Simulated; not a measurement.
# In2ZnTe4, r2SCAN: a self-consistent calculation at fixed positions

Program: an electronic-structure code (development build), plane waves with its own PAW datasets. The cell is strained, with displaced atoms. It was generated, and needn't be a real material.

## Input

Lengths are in Å, energies in eV and positions fractional. Keys for the starting density, mixing and convergence are left out.

```yaml
crystal:
  lattice:
    - [0.002408, 6.218787, 0.007155]
    - [6.207604, 0.002408, -0.001202]
    - [3.106208, 3.103445, -6.21903]
  atoms:
    - { symbol: In, position: [0.5072, 0.500964, 0.004809] }
    - { symbol: In, position: [0.744321, 0.239044, 0.509731] }
    - { symbol: Zn, position: [0.000627, 0.003646, 0.001891] }
    - { symbol: Te, position: [0.362668, 0.363599, 0.744794] }
    - { symbol: Te, position: [0.617025, 0.115472, 0.263379] }
    - { symbol: Te, position: [0.873894, 0.865749, 0.763113] }
    - { symbol: Te, position: [0.116662, 0.625618, 0.242752] }
kpoints:
  mp_grid: { grid: [3, 3, 3], shift: [0.0, 0.0, 0.0] }
magnetization:
  spin_polarized: false
scf:
  occupations: { method: fermi_dirac }
  lower_state_search: "off"
hamiltonian:
  pseudopotentials: { kind: paw }
  xc: r2scan
basis:
  ecutwfc: 500
```

## Result

- Free energy: -42531.5050 eV per cell, -6075.9293 eV per atom (its zero depends on the PAW datasets)
- Energy extrapolated to zero smearing: -42531.5049 eV per cell
- Valence electrons: 102
- k-points at the start of the run: 14
- Spin: not polarised

Electrons near each atom are the smooth valence density's integral over a sphere (radii in Å: In 1.40, Zn 1.40, Te 1.40). The spheres may overlap, only waves up to 11 Å⁻¹ are summed, and the values aren't ionic charges.

| Atom | Electrons |
|---|---|
| In 1 | 11.54 |
| In 2 | 11.59 |
| Zn 3 | 11.22 |
| Te 4 | 14.20 |
| Te 5 | 14.20 |
| Te 6 | 14.23 |
| Te 7 | 14.21 |

Long-wave Fourier components of the smooth valence density, as the integral over the cell of the density times exp(-iG·r), in electrons:

| h k l | d, Å | Re | Im |
|---|---|---|---|
| 0 0 1 | 6.222 | 10.9 | 0.20 |
| 1 0 0 | 5.568 | 0.21 | 10.4 |
| 1 0 1 | 5.558 | 2.64 | -9.42 |
| 0 1 1 | 5.556 | 0.34 | 12.5 |
| 0 1 0 | 5.554 | 1.31 | -10.3 |
| 1 1 1 | 4.395 | 9.82 | -2.14 |
| 1 -1 0 | 4.392 | 9.71 | -0.99 |
| 1 1 0 | 3.592 | 22.4 | 43.4 |
| 1 -1 -1 | 3.591 | 27.4 | -42.9 |
| 1 1 2 | 3.587 | 28.5 | -44.4 |
| 1 -1 1 | 3.585 | 27.4 | 41.8 |
| 1 0 -1 | 3.454 | 2.78 | -8.54 |
| 0 1 2 | 3.450 | -0.17 | -4.89 |
| 0 1 -1 | 3.448 | -1.23 | 10.1 |

This state isn't known to be the ground state.
